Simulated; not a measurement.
# Cl8Zr4, PBE: a self-consistent calculation at fixed positions

Program: an electronic-structure code (development build), plane waves with its own PAW datasets. The cell is a known structure type with other elements put in, at an estimated volume. It was generated, and needn't be a real material.

## Input

Lengths are in Å, energies in eV and positions fractional. Keys for the starting density, mixing and convergence are left out.

```yaml
crystal:
  lattice:
    - [5.901221, 0.0, 0.0]
    - [0.0, 3.236544, 0.0]
    - [-1.274511, 0.0, 12.859816]
  atoms:
    - { symbol: Cl, position: [0.0545, 0.25, 0.8901] }
    - { symbol: Cl, position: [0.9455, 0.75, 0.1099] }
    - { symbol: Cl, position: [0.4498, 0.25, 0.1473] }
    - { symbol: Cl, position: [0.5502, 0.75, 0.8527] }
    - { symbol: Zr, position: [0.688, 0.25, 0.9969] }
    - { symbol: Zr, position: [0.312, 0.75, 0.0031] }
    - { symbol: Zr, position: [0.1892, 0.25, 0.5036] }
    - { symbol: Zr, position: [0.8108, 0.75, 0.4964] }
    - { symbol: Cl, position: [0.6031, 0.25, 0.6095] }
    - { symbol: Cl, position: [0.3969, 0.75, 0.3905] }
    - { symbol: Cl, position: [0.8881, 0.25, 0.3528] }
    - { symbol: Cl, position: [0.1119, 0.75, 0.6472] }
kpoints:
  mp_grid: { grid: [3, 6, 2], shift: [0.5, 0.5, 0.0] }
magnetization:
  spin_polarized: false
scf:
  occupations: { method: fermi_dirac }
  lower_state_search: "off"
hamiltonian:
  pseudopotentials: { kind: paw }
  xc: pbe
basis:
  ecutwfc: 420
```

## Result

- Free energy: -25389.3854 eV per cell, -2115.7821 eV per atom (its zero depends on the PAW datasets)
- Energy extrapolated to zero smearing: -25389.3683 eV per cell
- Valence electrons: 104
- k-points at the start of the run: 12
- Spin: not polarised

Electrons near each atom are the smooth valence density's integral over a sphere (radii in Å: Cl 1.28, Zr 1.40). The spheres may overlap, only waves up to 11 Å⁻¹ are summed, and the values aren't ionic charges.

| Atom | Electrons |
|---|---|
| Cl 1 | 6.33 |
| Cl 2 | 6.33 |
| Cl 3 | 6.35 |
| Cl 4 | 6.35 |
| Zr 5 | 10.41 |
| Zr 6 | 10.41 |
| Zr 7 | 10.41 |
| Zr 8 | 10.41 |
| Cl 9 | 6.33 |
| Cl 10 | 6.33 |
| Cl 11 | 6.35 |
| Cl 12 | 6.35 |

Long-wave Fourier components of the smooth valence density, as the integral over the cell of the density times exp(-iG·r), in electrons:

| h k l | d, Å | Re | Im |
|---|---|---|---|
| 0 0 1 | 12.860 | -0.03 | 0.00 |
| 0 0 2 | 6.430 | 38.0 | 0.00 |
| 1 0 0 | 5.872 | -0.62 | 0.00 |
| 1 0 -1 | 5.553 | -12.1 | 0.00 |
| 1 0 1 | 5.153 | -9.43 | 0.00 |
| 1 0 -2 | 4.566 | 1.87 | 0.00 |
| 0 0 3 | 4.287 | -0.06 | 0.00 |
| 1 0 2 | 4.138 | -0.51 | 0.00 |
| 1 0 -3 | 3.637 | -3.68 | 0.00 |
| 1 0 3 | 3.310 | -5.03 | 0.00 |
| 0 0 4 | 3.215 | -1.09 | 0.00 |
| 0 1 1 | 3.139 | -1.80 | 0.00 |
| 0 1 -1 | 3.139 | 1.80 | 0.00 |
| 1 0 -4 | 2.945 | -4.03 | 0.00 |

This state isn't known to be the ground state.
